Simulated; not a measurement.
# As2Cu6S7, r2SCAN: a self-consistent calculation at fixed positions

Program: an electronic-structure code (development build), plane waves with its own PAW datasets. The cell is a crystal's, with a point defect. It was generated, and needn't be a real material.

## Input

Lengths are in Å, energies in eV and positions fractional. Keys for the starting density, mixing and convergence are left out.

```yaml
crystal:
  lattice:
    - [6.531312, -0.034544, -0.054006]
    - [-0.039731, 7.465186, 0.077343]
    - [-0.051665, 0.064331, 6.272579]
  atoms:
    - { symbol: As, position: [0.818383, 0.012465, 0.966364] }
    - { symbol: As, position: [0.179854, 0.500456, 0.514303] }
    - { symbol: Cu, position: [0.188755, 0.007417, 0.481043] }
    - { symbol: Cu, position: [0.848286, 0.496489, 0.971739] }
    - { symbol: Cu, position: [0.346231, 0.265682, 0.985483] }
    - { symbol: Cu, position: [0.666048, 0.278, 0.48909] }
    - { symbol: Cu, position: [0.658438, 0.740134, 0.496392] }
    - { symbol: Cu, position: [0.319481, 0.755578, 0.990291] }
    - { symbol: S, position: [0.173843, 0.515121, 0.878041] }
    - { symbol: S, position: [0.153591, 0.997061, 0.869641] }
    - { symbol: S, position: [0.854474, 0.505007, 0.400709] }
    - { symbol: S, position: [0.333123, 0.272211, 0.358028] }
    - { symbol: S, position: [0.676953, 0.252327, 0.863342] }
    - { symbol: S, position: [0.658274, 0.769667, 0.85819] }
    - { symbol: S, position: [0.31669, 0.739709, 0.363636] }
kpoints:
  mp_grid: { grid: [3, 3, 3], shift: [0.5, 0.5, 0.0] }
magnetization:
  spin_polarized: false
scf:
  occupations: { method: cold, width: 0.0506 }
  lower_state_search: "off"
hamiltonian:
  pseudopotentials: { kind: paw }
  xc: r2scan
total_charge: -2
basis:
  ecutwfc: 500
```

## Result

- Free energy: -55842.4484 eV per cell, -3722.8299 eV per atom (its zero depends on the PAW datasets)
- Energy extrapolated to zero smearing: -55842.4489 eV per cell
- Valence electrons: 188
- k-points at the start of the run: 14
- Spin: not polarised

Electrons near each atom are the smooth valence density's integral over a sphere (radii in Å: As 1.40, Cu 1.40, S 1.32). The spheres may overlap, only waves up to 11 Å⁻¹ are summed, and the values aren't ionic charges.

| Atom | Electrons |
|---|---|
| As 1 | 14.46 |
| As 2 | 14.53 |
| Cu 3 | 18.52 |
| Cu 4 | 18.68 |
| Cu 5 | 18.73 |
| Cu 6 | 18.72 |
| Cu 7 | 18.58 |
| Cu 8 | 18.97 |
| S 9 | 5.71 |
| S 10 | 5.51 |
| S 11 | 5.61 |
| S 12 | 5.58 |
| S 13 | 5.68 |
| S 14 | 5.55 |
| S 15 | 5.59 |

Long-wave Fourier components of the smooth valence density, as its integral over the cell times exp(-iG·r), in electrons:

| h k l | d, Å | Re | Im |
|---|---|---|---|
| 0 1 0 | 7.464 | -11.2 | -1.20 |
| 1 0 0 | 6.530 | -9.19 | -7.32 |
| 0 0 1 | 6.271 | 2.55 | 10.2 |
| 1 -1 0 | 4.940 | -5.96 | -12.6 |
| 1 1 0 | 4.890 | 0.12 | -10.6 |
| 0 1 1 | 4.850 | -2.20 | -0.40 |
| 0 1 -1 | 4.753 | -1.24 | -1.04 |
| 1 0 -1 | 4.561 | 11.2 | -8.25 |
| 1 0 1 | 4.487 | -1.38 | -1.62 |
| 1 -1 -1 | 3.930 | -3.69 | 6.25 |
| 1 1 1 | 3.858 | -5.61 | 9.82 |
| 1 1 -1 | 3.854 | 1.86 | 11.8 |
| 1 -1 1 | 3.833 | -13.3 | 5.40 |
| 0 2 0 | 3.732 | -11.3 | 5.86 |

This state isn't known to be the ground state.
